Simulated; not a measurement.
# Fe, a composed functional: a self-consistent calculation at fixed positions

Program: an electronic-structure code (development build), plane waves with its own PAW datasets. The system is an isolated atom, molecule or cluster in a periodic box.

## Input

Lengths are in Å, energies in eV and positions fractional. Keys for the starting density, mixing and convergence are left out.

```yaml
crystal:
  lattice:
    - [7.501738, 0.0, 0.0]
    - [0.0, 8.20024, 0.0]
    - [0.0, 0.0, 8.052153]
  atoms:
    - { symbol: Fe, position: [0.5, 0.5, 0.5], spin: 4.02 }
kpoints:
  mp_grid: { grid: [1, 1, 1], shift: [0.0, 0.0, 0.0] }
magnetization:
  spin_polarized: true
scf:
  occupations: { method: gaussian, width: 0.0414 }
  lower_state_search: "off"
hamiltonian:
  pseudopotentials: { kind: paw }
  xc:
    exchange: { pbe: { weight: 1.0, kappa: 0.981, mu: 0.1497 } }
    correlation: lda
basis:
  ecutwfc: 420
```

## Result

- Free energy: -4479.0354 eV per cell, -4479.0354 eV per atom (its zero depends on the PAW datasets)
- Valence electrons: 16
- Spin: collinear
- Total spin moment of the cell: about 4.0 μB

Electrons near each atom are the smooth valence density's integral over a sphere (radii in Å: Fe 1.40). The spheres may overlap, only waves up to 11 Å⁻¹ are summed, and the values aren't ionic charges. The spin moments are the program's own, from other spheres that don't overlap.

| Atom | Electrons | Spin moment, μB |
|---|---|---|
| Fe 1 | 14.72 | 4.00 |

Long-wave Fourier components of the smooth valence density, as its integral over the cell times exp(-iG·r), in electrons:

| h k l | d, Å | Re | Im |
|---|---|---|---|
| 0 1 0 | 8.200 | -15.1 | 0.00 |
| 0 0 1 | 8.052 | -15.1 | 0.00 |
| 1 0 0 | 7.502 | -14.8 | 0.00 |
| 0 1 1 | 5.745 | 14.3 | 0.00 |
| 0 1 -1 | 5.745 | 14.3 | 0.00 |
| 1 1 0 | 5.535 | 14.1 | 0.00 |
| 1 -1 0 | 5.535 | 14.1 | 0.00 |
| 1 0 1 | 5.489 | 14.1 | 0.00 |
| 1 0 -1 | 5.489 | 14.1 | 0.00 |
| 1 1 1 | 4.561 | -13.4 | 0.00 |
| 1 1 -1 | 4.561 | -13.4 | 0.00 |
| 1 -1 1 | 4.561 | -13.4 | 0.00 |
| 1 -1 -1 | 4.561 | -13.4 | 0.00 |
| 0 2 0 | 4.100 | 13.1 | 0.00 |

This state isn't known to be the ground state.
